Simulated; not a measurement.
# Ag5Ba2LaS6, a composed functional: a self-consistent calculation at fixed positions

Program: an electronic-structure code (development build), plane waves with its own PAW datasets. The cell is a known structure type with other elements put in, at an estimated volume, with no exact symmetry. It was generated, and needn't be a real material.

## Input

Lengths are in Å, energies in eV and positions fractional. Keys for the starting density, mixing and convergence are left out.

```yaml
crystal:
  lattice:
    - [0.03517786, 4.12928253, -0.0106958]
    - [7.00194242, -2.00679187, -0.0634413]
    - [1.05954172, 0.03607965, -11.17147106]
  atoms:
    - { symbol: Ag, position: [0.014337, 0.058103, 0.753957] }
    - { symbol: Ag, position: [0.970285, 0.952714, 0.247084] }
    - { symbol: Ag, position: [0.983417, 0.012742, 0.994838] }
    - { symbol: Ba, position: [0.241238, 0.520863, 0.303417] }
    - { symbol: Ba, position: [0.787832, 0.459473, 0.705047] }
    - { symbol: La, position: [0.500385, 0.004911, 0.488376] }
    - { symbol: S, position: [0.170908, 0.346944, 0.897946] }
    - { symbol: S, position: [0.839664, 0.674879, 0.093601] }
    - { symbol: S, position: [0.114898, 0.272689, 0.544617] }
    - { symbol: S, position: [0.870997, 0.732621, 0.44019] }
    - { symbol: Ag, position: [0.364402, 0.686018, 0.980064] }
    - { symbol: Ag, position: [0.700375, 0.288967, 0.052939] }
    - { symbol: S, position: [0.41834, 0.815496, 0.743436] }
    - { symbol: S, position: [0.597484, 0.168345, 0.262864] }
kpoints:
  mp_grid: { grid: [5, 3, 2], shift: [0.5, 0.0, 0.5] }
magnetization:
  spin_polarized: false
scf:
  occupations: { method: fermi_dirac, width: 0.0839 }
  lower_state_search: "off"
hamiltonian:
  pseudopotentials: { kind: paw }
  xc: { exchange: slater, correlation: none }
basis:
  ecutwfc: 420
```

## Result

- Free energy: -58900.1268 eV per cell, -4207.1519 eV per atom (its zero depends on the PAW datasets)
- Energy extrapolated to zero smearing: -58900.1265 eV per cell
- Valence electrons: 162
- k-points at the start of the run: 15
- Spin: not polarised

Electrons near each atom are the smooth valence density's integral over a sphere (radii in Å: Ag 1.40, Ba 1.40, La 1.40, S 1.32). The spheres may overlap, only waves up to 11 Å⁻¹ are summed, and the values aren't ionic charges.

| Atom | Electrons |
|---|---|
| Ag 1 | 18.02 |
| Ag 2 | 18.10 |
| Ag 3 | 18.09 |
| Ba 4 | 7.36 |
| Ba 5 | 7.38 |
| La 6 | 8.21 |
| S 7 | 5.32 |
| S 8 | 5.37 |
| S 9 | 5.34 |
| S 10 | 5.34 |
| Ag 11 | 18.12 |
| Ag 12 | 18.06 |
| S 13 | 5.18 |
| S 14 | 5.39 |

Long-wave Fourier components of the smooth valence density, as the integral over the cell of the density times exp(-iG·r), in electrons:

| h k l | d, Å | Re | Im |
|---|---|---|---|
| 0 0 1 | 11.161 | 37.0 | -3.90 |
| 0 1 0 | 6.981 | 30.7 | -3.94 |
| 0 1 1 | 6.217 | 5.71 | -1.06 |
| 0 1 -1 | 5.660 | -5.17 | 0.36 |
| 0 0 2 | 5.580 | 10.2 | -1.83 |
| 0 1 2 | 4.598 | -24.0 | 4.03 |
| 0 1 -2 | 4.153 | -2.36 | -0.17 |
| 1 0 0 | 3.977 | 28.3 | 6.24 |
| 1 -1 0 | 3.942 | 16.9 | 12.0 |
| 1 0 1 | 3.788 | 14.5 | 5.52 |
| 1 -1 -1 | 3.746 | 12.7 | 5.60 |
| 0 0 3 | 3.720 | 31.3 | -8.04 |
| 1 0 -1 | 3.706 | -4.98 | 1.97 |
| 1 -1 1 | 3.688 | -7.92 | 10.1 |

This state isn't known to be the ground state.
